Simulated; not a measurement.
# ScCo, PBE: a self-consistent calculation at fixed positions

Program: an electronic-structure code (development build), plane waves with its own PAW datasets. The cell is a known structure type with other elements put in, then strained and with its atoms displaced. It was generated, and needn't be a real material.

## Input

Lengths are in Å, energies in eV and positions fractional. Keys for the starting density, mixing and convergence are left out.

```yaml
crystal:
  lattice:
    - [3.071873, 0.034649, -0.034909]
    - [0.034649, 2.983569, -0.059804]
    - [-0.034909, -0.059804, 3.20148]
  atoms:
    - { symbol: Sc, position: [0.476611, 0.554263, 0.515991] }
    - { symbol: Co, position: [0.06475, 0.941669, 0.970121] }
kpoints:
  mp_grid: { grid: [6, 6, 6], shift: [0.0, 0.0, 0.0] }
magnetization:
  spin_polarized: false
scf:
  occupations: { method: fermi_dirac }
  lower_state_search: "off"
hamiltonian:
  pseudopotentials: { kind: paw }
  xc: pbe
basis:
  ecutwfc: 420
```

## Result

- Free energy: -7262.0536 eV per cell, -3631.0268 eV per atom (its zero depends on the PAW datasets)
- Energy extrapolated to zero smearing: -7262.0263 eV per cell
- Valence electrons: 28
- k-points at the start of the run: 112
- Spin: not polarised

Electrons near each atom are the smooth valence density's integral over a sphere (radii in Å: Sc 1.40, Co 1.39). The spheres may overlap, only waves up to 11 Å⁻¹ are summed, and the values aren't ionic charges.

| Atom | Electrons |
|---|---|
| Sc 1 | 10.05 |
| Co 2 | 16.88 |

Long-wave Fourier components of the smooth valence density, as its integral over the cell times exp(-iG·r), in electrons:

| h k l | d, Å | Re | Im |
|---|---|---|---|
| 0 0 1 | 3.199 | 6.15 | 3.14 |
| 1 0 0 | 3.071 | 5.32 | -6.06 |
| 0 1 0 | 2.981 | 5.78 | 6.68 |
| 1 0 -1 | 2.240 | 13.2 | -4.73 |
| 0 1 -1 | 2.224 | 14.8 | 0.73 |
| 1 0 1 | 2.192 | 14.6 | -2.02 |
| 1 1 0 | 2.163 | 14.7 | -1.29 |
| 0 1 1 | 2.140 | 12.6 | 3.44 |
| 1 -1 0 | 2.116 | 11.0 | -4.97 |
| 1 1 -1 | 1.829 | 4.98 | -1.64 |
| 1 -1 1 | 1.775 | 3.93 | -6.00 |
| 1 1 1 | 1.757 | 5.13 | 2.21 |
| 1 -1 -1 | 1.755 | 2.01 | -8.74 |
| 0 0 2 | 1.599 | 9.78 | 2.25 |

This state isn't known to be the ground state.
